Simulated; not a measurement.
# ZnI2, a composed functional: a self-consistent calculation at fixed positions

Program: an electronic-structure code (development build), plane waves with its own PAW datasets. The cell matches entry 9009137 of the Crystallography Open Database, at 0.972 times its volume per atom.

## Input

Lengths are in Å, energies in eV and positions fractional. Keys for the starting density, mixing and convergence are left out.

```yaml
crystal:
  lattice:
    - [4.210161, 0.0, 0.0]
    - [-2.10508, 3.646108, 0.0]
    - [-2.10508, 1.215369, 7.09949]
  atoms:
    - { symbol: Zn, position: [0.0, 0.0, 0.0] }
    - { symbol: I, position: [0.25, 0.75, 0.75] }
    - { symbol: I, position: [0.75, 0.25, 0.25] }
kpoints:
  mp_grid: { grid: [5, 5, 3], shift: [0.0, 0.0, 0.5] }
magnetization:
  spin_polarized: false
scf:
  occupations: { method: fermi_dirac }
  lower_state_search: "off"
hamiltonian:
  pseudopotentials: { kind: paw }
  xc: { exchange: rpbe, correlation: lyp }
basis:
  ecutwfc: 420
```

## Result

- Free energy: -18361.9254 eV per cell, -6120.6418 eV per atom (its zero depends on the PAW datasets)
- Energy extrapolated to zero smearing: -18361.9253 eV per cell
- Valence electrons: 46
- k-points at the start of the run: 24
- Spin: not polarised

Electrons near each atom are the smooth valence density's integral over a sphere (radii in Å: Zn 1.40, I 1.40). The spheres may overlap, only waves up to 11 Å⁻¹ are summed, and the values aren't ionic charges.

| Atom | Electrons |
|---|---|
| Zn 1 | 10.78 |
| I 2 | 15.06 |
| I 3 | 15.06 |

Long-wave Fourier components of the smooth valence density, as the integral over the cell of the density times exp(-iG·r), in electrons:

| h k l | d, Å | Re | Im |
|---|---|---|---|
| 0 0 1 | 7.099 | 11.0 | 0.00 |
| 1 0 0 | 3.594 | 9.10 | 0.00 |
| 0 1 0 | 3.594 | 9.10 | 0.00 |
| 1 -1 -1 | 3.594 | 9.10 | 0.00 |
| 0 0 2 | 3.550 | -14.0 | 0.00 |
| 0 1 1 | 3.450 | -13.7 | 0.00 |
| 1 0 -1 | 3.450 | -13.7 | 0.00 |
| 1 -1 0 | 3.450 | -13.7 | 0.00 |
| 0 1 -1 | 3.008 | 28.6 | 0.00 |
| 1 0 1 | 3.008 | 28.6 | 0.00 |
| 1 -1 -2 | 3.008 | 28.6 | 0.00 |
| 0 1 2 | 2.770 | 7.93 | 0.00 |
| 1 0 -2 | 2.770 | 7.93 | 0.00 |
| 1 -1 1 | 2.770 | 7.93 | 0.00 |

This state isn't known to be the ground state.
